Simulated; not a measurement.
# Nd2Os4Si4, PBE: a self-consistent calculation at fixed positions

Program: an electronic-structure code (development build), plane waves with its own PAW datasets. The cell is disordered. It was generated, and needn't be a real material.

## Input

Lengths are in Å, energies in eV and positions fractional. Keys for the starting density, mixing and convergence are left out.

```yaml
crystal:
  lattice:
    - [5.739837, -0.970199, 0.07969]
    - [-1.109367, 6.479019, 0.402314]
    - [1.613132, 0.211182, 5.132098]
  atoms:
    - { symbol: Nd, position: [0.161191, 0.375614, 0.31362] }
    - { symbol: Nd, position: [0.691585, 0.906422, 0.517617] }
    - { symbol: Os, position: [0.106653, 0.75721, 0.517341] }
    - { symbol: Os, position: [0.47246, 0.105961, 0.208047] }
    - { symbol: Os, position: [0.217761, 0.933143, 0.903434] }
    - { symbol: Os, position: [0.739343, 0.546093, 0.200309] }
    - { symbol: Si, position: [0.740495, 0.36237, 0.808885] }
    - { symbol: Si, position: [0.535758, 0.779064, 0.060424] }
    - { symbol: Si, position: [0.445351, 0.281717, 0.605012] }
    - { symbol: Si, position: [0.302584, 0.533087, 0.790942] }
kpoints:
  mp_grid: { grid: [4, 3, 4], shift: [0.0, 0.0, 0.5] }
magnetization:
  spin_polarized: false
scf:
  occupations: { method: fermi_dirac }
  lower_state_search: "off"
hamiltonian:
  pseudopotentials: { kind: paw }
  xc: pbe
basis:
  ecutwfc: 420
```

## Result

- Free energy: -62737.4381 eV per cell, -6273.7438 eV per atom (its zero depends on the PAW datasets)
- Energy extrapolated to zero smearing: -62736.9292 eV per cell
- Valence electrons: 108
- k-points at the start of the run: 24
- Spin: not polarised

Electrons near each atom are the smooth valence density's integral over a sphere (radii in Å: Nd 1.40, Os 1.40, Si 1.40). The spheres may overlap, only waves up to 11 Å⁻¹ are summed, and the values aren't ionic charges.

| Atom | Electrons |
|---|---|
| Nd 1 | 11.83 |
| Nd 2 | 11.81 |
| Os 3 | 14.79 |
| Os 4 | 15.14 |
| Os 5 | 14.78 |
| Os 6 | 14.85 |
| Si 7 | 3.63 |
| Si 8 | 3.70 |
| Si 9 | 4.08 |
| Si 10 | 3.57 |

Long-wave Fourier components of the smooth valence density, as its integral over the cell times exp(-iG·r), in electrons:

| h k l | d, Å | Re | Im |
|---|---|---|---|
| 0 1 0 | 6.136 | 7.32 | 11.5 |
| 1 0 0 | 5.177 | -5.27 | -9.41 |
| 0 0 1 | 5.065 | -7.30 | -18.9 |
| 1 -1 0 | 4.928 | -9.93 | -23.4 |
| 1 0 1 | 4.444 | -0.60 | 5.06 |
| 0 1 1 | 4.259 | -9.40 | 3.14 |
| 1 -1 1 | 3.924 | -2.94 | -14.6 |
| 0 1 -1 | 3.628 | 12.3 | -18.3 |
| 1 1 0 | 3.399 | -11.1 | 0.91 |
| 1 1 1 | 3.343 | 3.01 | -0.72 |
| 1 -1 -1 | 3.238 | 3.42 | -11.7 |
| 1 -2 0 | 3.192 | -17.5 | -3.75 |
| 1 0 -1 | 3.132 | -15.3 | -9.76 |
| 0 2 0 | 3.068 | 8.34 | 8.11 |

This state isn't known to be the ground state.
